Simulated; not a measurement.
# SiRh2, PBE: a self-consistent calculation at fixed positions

Program: an electronic-structure code (development build), plane waves with its own PAW datasets. The cell is a known structure type with other elements put in, then strained and with its atoms displaced. It was generated, and needn't be a real material.

## Input

Lengths are in Å, energies in eV and positions fractional. Keys for the starting density, mixing and convergence are left out.

```yaml
crystal:
  lattice:
    - [-0.015864, 3.017186, 3.116212]
    - [2.961518, 0.099023, 3.001325]
    - [3.152025, 3.092806, -0.091483]
  atoms:
    - { symbol: Si, position: [0.005135, 0.040103, 0.967724] }
    - { symbol: Rh, position: [0.323989, 0.243819, 0.285507] }
    - { symbol: Rh, position: [0.744139, 0.737014, 0.755153] }
kpoints:
  mp_grid: { grid: [5, 5, 5], shift: [0.5, 0.5, 0.0] }
magnetization:
  spin_polarized: false
scf:
  occupations: { method: fermi_dirac, width: 0.014 }
  lower_state_search: "off"
hamiltonian:
  pseudopotentials: { kind: paw }
  xc: pbe
basis:
  ecutwfc: 420
```

## Result

- Free energy: -13441.7719 eV per cell, -4480.5906 eV per atom (its zero depends on the PAW datasets)
- Energy extrapolated to zero smearing: -13441.7707 eV per cell
- Valence electrons: 38
- k-points at the start of the run: 63
- Spin: not polarised

Electrons near each atom are the smooth valence density's integral over a sphere (radii in Å: Si 1.40, Rh 1.40). The spheres may overlap, only waves up to 11 Å⁻¹ are summed, and the values aren't ionic charges.

| Atom | Electrons |
|---|---|
| Si 1 | 3.42 |
| Rh 2 | 16.06 |
| Rh 3 | 16.10 |

Long-wave Fourier components of the smooth valence density, as its integral over the cell times exp(-iG·r), in electrons:

| h k l | d, Å | Re | Im |
|---|---|---|---|
| 0 0 1 | 3.666 | -0.74 | 0.63 |
| 1 0 0 | 3.545 | -4.38 | 1.25 |
| 1 1 1 | 3.527 | 9.83 | -2.53 |
| 0 1 0 | 3.374 | 0.74 | -0.39 |
| 1 1 0 | 3.099 | -19.8 | 2.88 |
| 0 1 1 | 3.056 | -20.4 | 1.37 |
| 1 0 1 | 3.002 | -17.9 | 6.98 |
| 1 0 -1 | 2.253 | 15.7 | -1.39 |
| 1 1 2 | 2.206 | 12.8 | -5.44 |
| 2 1 1 | 2.168 | 10.9 | -5.82 |
| 0 1 -1 | 2.145 | 14.6 | 2.70 |
| 1 2 1 | 2.106 | 13.1 | -2.97 |
| 1 -1 0 | 2.082 | 13.3 | -3.71 |
| 0 1 2 | 1.906 | 2.47 | -0.53 |

This state isn't known to be the ground state.
